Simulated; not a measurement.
# P2Ir2Ba, PBE: a self-consistent calculation at fixed positions

Program: an electronic-structure code (development build), plane waves with its own PAW datasets. The cell is strained, with displaced atoms. It was generated, and needn't be a real material.

## Input

Lengths are in Å, energies in eV and positions fractional. Keys for the starting density, mixing and convergence are left out.

```yaml
crystal:
  lattice:
    - [-0.01767, 3.824232, -0.036761]
    - [3.982764, -0.01767, 0.020945]
    - [1.949182, 1.961841, -6.419165]
  atoms:
    - { symbol: P, position: [0.305411, 0.325647, 0.311069] }
    - { symbol: P, position: [0.582703, 0.691071, 0.699584] }
    - { symbol: Ir, position: [0.761267, 0.241592, 0.44954] }
    - { symbol: Ir, position: [0.272676, 0.780416, 0.496735] }
    - { symbol: Ba, position: [0.040796, 0.925211, 0.059954] }
kpoints:
  mp_grid: { grid: [5, 5, 3], shift: [0.5, 0.5, 0.5] }
magnetization:
  spin_polarized: false
scf:
  occupations: { method: fermi_dirac }
  lower_state_search: "off"
hamiltonian:
  pseudopotentials: { kind: paw }
  xc: pbe
basis:
  ecutwfc: 420
```

## Result

- Free energy: -31332.4352 eV per cell, -6266.4870 eV per atom (its zero depends on the PAW datasets)
- Energy extrapolated to zero smearing: -31332.3917 eV per cell
- Valence electrons: 54
- k-points at the start of the run: 38
- Spin: not polarised

Electrons near each atom are the smooth valence density's integral over a sphere (radii in Å: P 1.39, Ir 1.40, Ba 1.40). The spheres may overlap, only waves up to 11 Å⁻¹ are summed, and the values aren't ionic charges.

| Atom | Electrons |
|---|---|
| P 1 | 6.27 |
| P 2 | 5.27 |
| Ir 3 | 16.78 |
| Ir 4 | 16.66 |
| Ba 5 | 7.49 |

Long-wave Fourier components of the smooth valence density, as its integral over the cell times exp(-iG·r), in electrons:

| h k l | d, Å | Re | Im |
|---|---|---|---|
| 0 0 1 | 6.410 | -24.9 | -7.73 |
| 0 1 0 | 3.814 | 5.11 | 2.14 |
| 0 1 1 | 3.792 | -5.40 | 0.18 |
| 1 0 1 | 3.683 | 5.69 | -3.36 |
| 1 0 0 | 3.646 | 0.63 | -2.23 |
| 0 0 2 | 3.205 | 18.5 | 4.31 |
| 0 1 -1 | 2.929 | 5.97 | 2.27 |
| 0 1 2 | 2.899 | 13.5 | 0.89 |
| 1 0 2 | 2.876 | -1.49 | -3.19 |
| 1 0 -1 | 2.823 | 3.57 | 2.00 |
| 1 -1 0 | 2.771 | -13.5 | -0.04 |
| 1 1 1 | 2.746 | -11.7 | 0.51 |
| 1 -1 1 | 2.563 | 16.5 | -0.57 |
| 1 1 2 | 2.530 | 16.1 | 0.96 |

This state isn't known to be the ground state.
